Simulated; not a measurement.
# AuTb2B4Al6, PBE: a self-consistent calculation at fixed positions

Program: an electronic-structure code (development build), plane waves with its own PAW datasets. The cell is a slab in vacuum. It was generated, and needn't be a real material.

## Input

Lengths are in Å, energies in eV and positions fractional. Keys for the starting density, mixing and convergence are left out.

```yaml
crystal:
  lattice:
    - [16.97432, 0.0, 0.0]
    - [0.156194, -3.917518, 0.0]
    - [0.0, 0.0, 19.53416086]
  atoms:
    - { symbol: Au, position: [0.03146, 0.33241, 0.51953423] }
    - { symbol: Tb, position: [0.719613, 0.33115, 0.47437204] }
    - { symbol: Tb, position: [0.351595, 0.353188, 0.56483995] }
    - { symbol: B, position: [0.603341, 0.811262, 0.44703262] }
    - { symbol: B, position: [0.414988, 0.309502, 0.43513515] }
    - { symbol: Al, position: [0.974111, 0.812433, 0.47968071] }
    - { symbol: Al, position: [0.10292, 0.837612, 0.56071033] }
    - { symbol: Al, position: [0.599028, 0.837221, 0.56486485] }
    - { symbol: Al, position: [0.467503, 0.824876, 0.47969756] }
    - { symbol: B, position: [0.82522, 0.841518, 0.51410911] }
    - { symbol: B, position: [0.242681, 0.851636, 0.53080482] }
    - { symbol: Al, position: [0.892529, 0.328725, 0.55311165] }
    - { symbol: Al, position: [0.176413, 0.323167, 0.48982791] }
kpoints:
  mp_grid: { grid: [1, 5, 1], shift: [0.5, 0.5, 0.0] }
magnetization:
  spin_polarized: false
scf:
  occupations: { method: fermi_dirac }
  lower_state_search: "off"
hamiltonian:
  pseudopotentials: { kind: paw }
  xc: pbe
efield:
  axis: 3
  dipole_correction: true
  amplitude: 0.165
basis:
  ecutwfc: 420
```

## Result

- Free energy: -36862.5957 eV per cell, -2835.5843 eV per atom (its zero depends on the PAW datasets)
- Energy extrapolated to zero smearing: -36861.6780 eV per cell
- Valence electrons: 87
- k-points at the start of the run: 3
- Spin: not polarised

Electrons near each atom are the smooth valence density's integral over a sphere (radii in Å: Au 1.40, Tb 1.40, B 1.15, Al 1.40). The spheres may overlap, only waves up to 11 Å⁻¹ are summed, and the values aren't ionic charges.

| Atom | Electrons |
|---|---|
| Au 1 | 18.38 |
| Tb 2 | 16.77 |
| Tb 3 | 16.81 |
| B 4 | 2.29 |
| B 5 | 2.23 |
| Al 6 | 2.43 |
| Al 7 | 2.26 |
| Al 8 | 1.76 |
| Al 9 | 2.03 |
| B 10 | 2.39 |
| B 11 | 2.41 |
| Al 12 | 2.06 |
| Al 13 | 2.06 |

Long-wave Fourier components of the smooth valence density, as its integral over the cell times exp(-iG·r), in electrons:

| h k l | d, Å | Re | Im |
|---|---|---|---|
| 0 0 1 | 19.534 | -82.3 | 7.50 |
| 1 0 0 | 16.961 | 3.77 | -1.30 |
| 1 0 1 | 12.807 | 3.85 | 1.37 |
| 1 0 -1 | 12.807 | -13.3 | -0.68 |
| 0 0 2 | 9.767 | 69.6 | -13.0 |
| 2 0 0 | 8.480 | -2.13 | 2.56 |
| 1 0 2 | 8.464 | -8.51 | 0.13 |
| 1 0 -2 | 8.464 | 23.0 | 4.39 |
| 2 0 1 | 7.779 | -3.62 | -0.29 |
| 2 0 -1 | 7.779 | 7.60 | -2.88 |
| 0 0 3 | 6.511 | -52.3 | 15.4 |
| 2 0 2 | 6.404 | 8.69 | -3.93 |
| 2 0 -2 | 6.404 | -11.8 | 1.70 |
| 1 0 3 | 6.079 | 10.0 | -2.42 |

This state isn't known to be the ground state.
